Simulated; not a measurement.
# PbMo2, PBE: a self-consistent calculation at fixed positions

Program: an electronic-structure code (development build), plane waves with its own PAW datasets. The cell is a known structure type with other elements put in, at an estimated volume. It was generated, and needn't be a real material.

## Input

Lengths are in Å, energies in eV and positions fractional. Keys for the starting density, mixing and convergence are left out.

```yaml
crystal:
  lattice:
    - [0.0, 3.411747, 3.411747]
    - [3.411747, 0.0, 3.411747]
    - [3.411747, 3.411747, 0.0]
  atoms:
    - { symbol: Pb, position: [0.0, 0.0, 0.0] }
    - { symbol: Mo, position: [0.25, 0.25, 0.25] }
    - { symbol: Mo, position: [0.75, 0.75, 0.75] }
kpoints:
  mp_grid: { grid: [5, 5, 5], shift: [0.0, 0.0, 0.0] }
magnetization:
  spin_polarized: false
scf:
  occupations: { method: fermi_dirac }
  lower_state_search: "off"
hamiltonian:
  pseudopotentials: { kind: paw }
  xc: pbe
basis:
  ecutwfc: 420
```

## Result

- Free energy: -21812.9045 eV per cell, -7270.9682 eV per atom (its zero depends on the PAW datasets)
- Energy extrapolated to zero smearing: -21812.7742 eV per cell
- Valence electrons: 42
- k-points at the start of the run: 10
- Spin: not polarised

Electrons near each atom are the smooth valence density's integral over a sphere (radii in Å: Pb 1.40, Mo 1.40). The spheres may overlap, only waves up to 11 Å⁻¹ are summed, and the values aren't ionic charges.

| Atom | Electrons |
|---|---|
| Pb 1 | 12.24 |
| Mo 2 | 12.20 |
| Mo 3 | 12.20 |

Long-wave Fourier components of the smooth valence density, as its integral over the cell times exp(-iG·r), in electrons:

| h k l | d, Å | Re | Im |
|---|---|---|---|
| 0 0 1 | 3.939 | 9.43 | 0.00 |
| 0 1 0 | 3.939 | 9.43 | 0.00 |
| 1 0 0 | 3.939 | 9.43 | 0.00 |
| 1 1 1 | 3.939 | 9.43 | 0.00 |
| 0 1 1 | 3.412 | -8.74 | 0.00 |
| 1 0 1 | 3.412 | -8.74 | 0.00 |
| 1 1 0 | 3.412 | -8.74 | 0.00 |
| 0 1 -1 | 2.413 | 17.5 | 0.00 |
| 1 0 -1 | 2.413 | 17.5 | 0.00 |
| 1 1 2 | 2.413 | 17.5 | 0.00 |
| 1 2 1 | 2.413 | 17.5 | 0.00 |
| 1 -1 0 | 2.413 | 17.5 | 0.00 |
| 2 1 1 | 2.413 | 17.5 | 0.00 |
| 0 1 2 | 2.057 | 4.37 | 0.00 |

This state isn't known to be the ground state.
